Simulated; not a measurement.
# O4Zr2, r2SCAN: a self-consistent calculation at fixed positions

Program: an electronic-structure code (development build), plane waves with its own PAW datasets. The cell is strained, with displaced atoms. It was generated, and needn't be a real material.

## Input

Lengths are in Å, energies in eV and positions fractional. Keys for the starting density, mixing and convergence are left out.

```yaml
crystal:
  lattice:
    - [3.62455575, -0.00057702, 0.00596029]
    - [-0.00057702, 3.63970547, 0.01348387]
    - [0.00859921, 0.01945383, 5.2514699]
  atoms:
    - { symbol: O, position: [0.98343052, 0.49862836, 0.04373733] }
    - { symbol: O, position: [0.97875429, 0.50400082, 0.54463218] }
    - { symbol: O, position: [0.5097348, 0.99760568, 0.45825116] }
    - { symbol: O, position: [0.49898058, 0.02417738, 0.95994385] }
    - { symbol: Zr, position: [0.00197591, 0.00330183, 0.00430957] }
    - { symbol: Zr, position: [0.51045631, 0.49644587, 0.51389957] }
kpoints:
  mp_grid: { grid: [5, 5, 4], shift: [0.0, 0.5, 0.0] }
magnetization:
  spin_polarized: false
scf:
  occupations: { method: fermi_dirac, width: 0.0192 }
  lower_state_search: "off"
hamiltonian:
  pseudopotentials: { kind: paw }
  xc: r2scan
basis:
  ecutwfc: 500
```

## Result

- Free energy: -10666.9020 eV per cell, -1777.8170 eV per atom (its zero depends on the PAW datasets)
- Energy extrapolated to zero smearing: -10666.9020 eV per cell
- Valence electrons: 48
- k-points at the start of the run: 51
- Spin: not polarised

Electrons near each atom are the smooth valence density's integral over a sphere (radii in Å: O 0.95, Zr 1.40). The spheres may overlap, only waves up to 11 Å⁻¹ are summed, and the values aren't ionic charges.

| Atom | Electrons |
|---|---|
| O 1 | 6.02 |
| O 2 | 6.07 |
| O 3 | 6.00 |
| O 4 | 6.02 |
| Zr 5 | 11.72 |
| Zr 6 | 11.86 |

Long-wave Fourier components of the smooth valence density, as its integral over the cell times exp(-iG·r), in electrons:

| h k l | d, Å | Re | Im |
|---|---|---|---|
| 0 0 1 | 5.251 | 0.05 | 0.51 |
| 0 1 0 | 3.640 | -0.07 | -0.92 |
| 1 0 0 | 3.624 | -0.07 | 1.86 |
| 0 1 1 | 3.002 | 11.9 | -1.64 |
| 1 0 1 | 2.988 | 11.7 | -1.51 |
| 0 1 -1 | 2.981 | 11.5 | -0.11 |
| 1 0 -1 | 2.978 | 11.7 | -0.28 |
| 0 0 2 | 2.626 | 24.9 | -1.50 |
| 1 -1 0 | 2.569 | -6.67 | -1.78 |
| 1 1 0 | 2.568 | -6.70 | -0.50 |
| 1 1 1 | 2.314 | -0.05 | 0.66 |
| 1 -1 -1 | 2.310 | -0.31 | -0.49 |
| 1 -1 1 | 2.305 | 0.34 | 0.07 |
| 1 1 -1 | 2.300 | 0.10 | 0.11 |

This state isn't known to be the ground state.
